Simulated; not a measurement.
# C3H8, a composed functional: a self-consistent calculation at fixed positions

Program: an electronic-structure code (development build), plane waves with its own PAW datasets. The system is an isolated atom, molecule or cluster in a periodic box.

## Input

Lengths are in Å, energies in eV and positions fractional. Keys for the starting density, mixing and convergence are left out.

```yaml
crystal:
  lattice:
    - [9.983707, 0.0, 0.0]
    - [0.0, 10.113203, 0.0]
    - [0.0, 0.0, 11.422318]
  atoms:
    - { symbol: C, position: [0.479109808, 0.52757834, 0.593009385] }
    - { symbol: C, position: [0.54740129, 0.455176119, 0.496523932] }
    - { symbol: C, position: [0.545285978, 0.538442681, 0.380051078] }
    - { symbol: H, position: [0.500792766, 0.487100761, 0.676204901] }
    - { symbol: H, position: [0.521314367, 0.634290883, 0.590458133] }
    - { symbol: H, position: [0.370452634, 0.551296669, 0.580754707] }
    - { symbol: H, position: [0.629547366, 0.422106222, 0.516523492] }
    - { symbol: H, position: [0.472344786, 0.365709117, 0.48263888] }
    - { symbol: H, position: [0.580531544, 0.63005343, 0.405907801] }
    - { symbol: H, position: [0.610147148, 0.485841507, 0.323795099] }
    - { symbol: H, position: [0.447759101, 0.538601721, 0.345751734] }
kpoints:
  mp_grid: { grid: [1, 1, 1], shift: [0.0, 0.0, 0.0] }
magnetization:
  spin_polarized: false
scf:
  occupations: { method: fermi_dirac }
  lower_state_search: "off"
hamiltonian:
  pseudopotentials: { kind: paw }
  xc: { exchange: r2scan, correlation: pbe }
basis:
  ecutwfc: 500
```

## Result

- Free energy: -884.5568 eV per cell, -80.4143 eV per atom (its zero depends on the PAW datasets)
- Energy extrapolated to zero smearing: -884.5568 eV per cell
- Valence electrons: 20
- k-points at the start of the run: 1
- Spin: not polarised

Electrons near each atom are the smooth valence density's integral over a sphere (radii in Å: C 1.06, H 0.66). The spheres may overlap, only waves up to 11 Å⁻¹ are summed, and the values aren't ionic charges.

| Atom | Electrons |
|---|---|
| C 1 | 4.64 |
| C 2 | 4.78 |
| C 3 | 4.74 |
| H 4 | 0.93 |
| H 5 | 0.82 |
| H 6 | 0.85 |
| H 7 | 1.15 |
| H 8 | 0.80 |
| H 9 | 0.96 |
| H 10 | 0.93 |
| H 11 | 0.94 |

Long-wave Fourier components of the smooth valence density, as its integral over the cell times exp(-iG·r), in electrons:

| h k l | d, Å | Re | Im |
|---|---|---|---|
| 0 0 1 | 11.422 | -15.7 | -0.95 |
| 0 1 0 | 10.113 | -17.7 | 1.15 |
| 1 0 0 | 9.984 | -17.8 | 2.42 |
| 0 1 1 | 7.572 | 14.0 | 0.37 |
| 0 1 -1 | 7.572 | 13.5 | -1.32 |
| 1 0 1 | 7.517 | 15.7 | -1.22 |
| 1 0 -1 | 7.517 | 12.2 | -2.63 |
| 1 1 0 | 7.105 | 16.0 | -3.16 |
| 1 -1 0 | 7.105 | 15.5 | -1.02 |
| 1 1 1 | 6.033 | -14.3 | 1.86 |
| 1 1 -1 | 6.033 | -10.8 | 2.37 |
| 1 -1 1 | 6.033 | -13.4 | 0.20 |
| 1 -1 -1 | 6.033 | -10.6 | 2.19 |
| 0 0 2 | 5.711 | 6.53 | 0.52 |

This state isn't known to be the ground state.
